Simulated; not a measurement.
# Sb2Ba2S8B2, r2SCAN: a self-consistent calculation at fixed positions

Program: an electronic-structure code (development build), plane waves with its own PAW datasets. The cell is a known structure type with other elements put in, at an estimated volume. It was generated, and needn't be a real material.

## Input

Lengths are in Å, energies in eV and positions fractional. Keys for the starting density, mixing and convergence are left out.

```yaml
crystal:
  lattice:
    - [0.0, 6.1628, 0.0]
    - [7.395024, -3.0814, 0.0]
    - [1.500308, 0.0, -7.306317]
  atoms:
    - { symbol: Sb, position: [0.4535, 0.907, 0.2573] }
    - { symbol: Sb, position: [0.5465, 0.093, 0.7427] }
    - { symbol: Ba, position: [0.81908, 0.63816, 0.69226] }
    - { symbol: Ba, position: [0.18092, 0.36184, 0.30774] }
    - { symbol: S, position: [0.3411, 0.6822, 0.5497] }
    - { symbol: S, position: [0.6589, 0.3178, 0.4503] }
    - { symbol: S, position: [0.9657, 0.9314, 0.3195] }
    - { symbol: S, position: [0.0343, 0.0686, 0.6805] }
    - { symbol: S, position: [0.61098, 0.71916, 0.0688] }
    - { symbol: S, position: [0.89182, 0.28084, 0.9312] }
    - { symbol: S, position: [0.38902, 0.28084, 0.9312] }
    - { symbol: S, position: [0.10818, 0.71916, 0.0688] }
    - { symbol: B, position: [0.8969, 0.7938, 0.1556] }
    - { symbol: B, position: [0.1031, 0.2062, 0.8444] }
kpoints:
  mp_grid: { grid: [3, 3, 3], shift: [0.0, 0.0, 0.5] }
magnetization:
  spin_polarized: false
scf:
  occupations: { method: cold, width: 0.0973 }
  lower_state_search: "off"
hamiltonian:
  pseudopotentials: { kind: paw }
  xc: r2scan
basis:
  ecutwfc: 500
```

## Result

- Free energy: -32501.5976 eV per cell, -2321.5427 eV per atom (its zero depends on the PAW datasets)
- Energy extrapolated to zero smearing: -32501.5976 eV per cell
- Valence electrons: 104
- k-points at the start of the run: 10
- Spin: not polarised

Electrons near each atom are the smooth valence density's integral over a sphere (radii in Å: Sb 1.40, Ba 1.40, S 1.32, B 1.15). The spheres may overlap, only waves up to 11 Å⁻¹ are summed, and the values aren't ionic charges.

| Atom | Electrons |
|---|---|
| Sb 1 | 12.87 |
| Sb 2 | 12.87 |
| Ba 3 | 7.33 |
| Ba 4 | 7.33 |
| S 5 | 5.31 |
| S 6 | 5.31 |
| S 7 | 5.59 |
| S 8 | 5.59 |
| S 9 | 5.54 |
| S 10 | 5.54 |
| S 11 | 5.54 |
| S 12 | 5.54 |
| B 13 | 3.50 |
| B 14 | 3.50 |

Long-wave Fourier components of the smooth valence density, as the integral over the cell of the density times exp(-iG·r), in electrons:

| h k l | d, Å | Re | Im |
|---|---|---|---|
| 0 0 1 | 7.306 | 0.48 | 0.00 |
| 0 1 0 | 7.244 | 14.5 | 0.00 |
| 0 1 1 | 5.755 | 16.1 | 0.00 |
| 1 0 0 | 5.671 | -9.98 | 0.00 |
| 1 -1 0 | 5.671 | -9.98 | 0.00 |
| 0 1 -1 | 4.694 | -15.6 | 0.00 |
| 1 0 1 | 4.661 | -8.68 | 0.00 |
| 1 -1 -1 | 4.661 | -8.68 | 0.00 |
| 1 0 -1 | 4.318 | 12.1 | 0.00 |
| 1 -1 1 | 4.318 | 12.1 | 0.00 |
| 1 1 0 | 3.801 | -10.9 | 0.00 |
| 1 -2 0 | 3.801 | -10.9 | 0.00 |
| 0 0 2 | 3.653 | -18.1 | 0.00 |
| 0 2 0 | 3.622 | -9.25 | 0.00 |

This state isn't known to be the ground state.
